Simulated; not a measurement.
# EuAg4In8, RPBE: a self-consistent calculation at fixed positions

Program: an electronic-structure code (development build), plane waves with its own PAW datasets. The cell is strained, with displaced atoms. It was generated, and needn't be a real material.

## Input

Lengths are in Å, energies in eV and positions fractional. Keys for the starting density, mixing and convergence are left out.

```yaml
crystal:
  lattice:
    - [-0.013416, 0.024224, 5.69453]
    - [4.992041, -5.103346, 2.815205]
    - [4.934966, 5.032855, -2.838059]
  atoms:
    - { symbol: Eu, position: [0.955469, 0.007974, 0.986825], spin: 7.0 }
    - { symbol: Ag, position: [0.517987, 0.006814, 0.493851], spin: 0.0 }
    - { symbol: Ag, position: [0.522078, 0.494802, 0.048857], spin: 0.0 }
    - { symbol: Ag, position: [0.051837, 0.984696, 0.515254], spin: 0.0 }
    - { symbol: Ag, position: [0.998884, 0.509369, 0.963583], spin: 0.0 }
    - { symbol: In, position: [0.953957, 0.307988, 0.347868], spin: 0.0 }
    - { symbol: In, position: [0.375153, 0.606636, 0.349518], spin: 0.0 }
    - { symbol: In, position: [0.960157, 0.63091, 0.649217], spin: 0.0 }
    - { symbol: In, position: [0.662828, 0.345075, 0.648775], spin: 0.0 }
    - { symbol: In, position: [0.479168, 0.796445, 0.785807], spin: 0.0 }
    - { symbol: In, position: [0.29439, 0.195457, 0.76837], spin: 0.0 }
    - { symbol: In, position: [0.480839, 0.180841, 0.202329], spin: 0.0 }
    - { symbol: In, position: [0.700189, 0.794016, 0.17807], spin: 0.0 }
kpoints:
  mp_grid: { grid: [4, 3, 3], shift: [0.5, 0.0, 0.5] }
magnetization:
  spin_polarized: true
scf:
  occupations: { method: fermi_dirac }
  lower_state_search: "off"
hamiltonian:
  pseudopotentials: { kind: paw }
  xc: rpbe
basis:
  ecutwfc: 420
```

## Result

- Free energy: -84020.8656 eV per cell, -6463.1435 eV per atom (its zero depends on the PAW datasets)
- Energy extrapolated to zero smearing: -84020.7767 eV per cell
- Valence electrons: 197
- k-points at the start of the run: 18
- Spin: collinear
- Total spin moment of the cell: about 6.9 μB

Electrons near each atom are the smooth valence density's integral over a sphere (radii in Å: Eu 1.40, Ag 1.40, In 1.40). The spheres may overlap, only waves up to 11 Å⁻¹ are summed, and the values aren't ionic charges. The spin moments are the program's own, from other spheres that don't overlap.

| Atom | Electrons | Spin moment, μB |
|---|---|---|
| Eu 1 | 14.80 | 6.80 |
| Ag 2 | 18.15 | 0.00 |
| Ag 3 | 18.16 | 0.00 |
| Ag 4 | 18.20 | 0.00 |
| Ag 5 | 18.15 | 0.00 |
| In 6 | 11.52 | 0.00 |
| In 7 | 11.47 | -0.01 |
| In 8 | 11.47 | 0.00 |
| In 9 | 11.48 | -0.01 |
| In 10 | 11.59 | 0.00 |
| In 11 | 11.59 | 0.00 |
| In 12 | 11.57 | -0.01 |
| In 13 | 11.56 | 0.00 |

Long-wave Fourier components of the smooth valence density, as its integral over the cell times exp(-iG·r), in electrons:

| h k l | d, Å | Re | Im |
|---|---|---|---|
| 0 1 0 | 7.150 | 2.59 | -3.25 |
| 0 0 1 | 7.051 | -1.03 | 2.02 |
| 0 1 -1 | 5.080 | -29.6 | 1.87 |
| 1 0 0 | 4.985 | -7.16 | 7.06 |
| 0 1 1 | 4.963 | -34.3 | 6.11 |
| 1 1 -1 | 4.950 | -8.03 | 14.8 |
| 1 0 -1 | 4.949 | -4.27 | -5.51 |
| 1 1 0 | 4.930 | -4.00 | -5.48 |
| 0 2 0 | 3.575 | 31.8 | -6.42 |
| 1 -1 0 | 3.570 | 5.09 | -5.11 |
| 1 0 1 | 3.538 | 8.27 | 17.8 |
| 1 2 -1 | 3.537 | 8.70 | -17.6 |
| 1 -1 -1 | 3.536 | 1.96 | 14.0 |
| 0 0 2 | 3.525 | 23.4 | -7.71 |

This state isn't known to be the ground state.
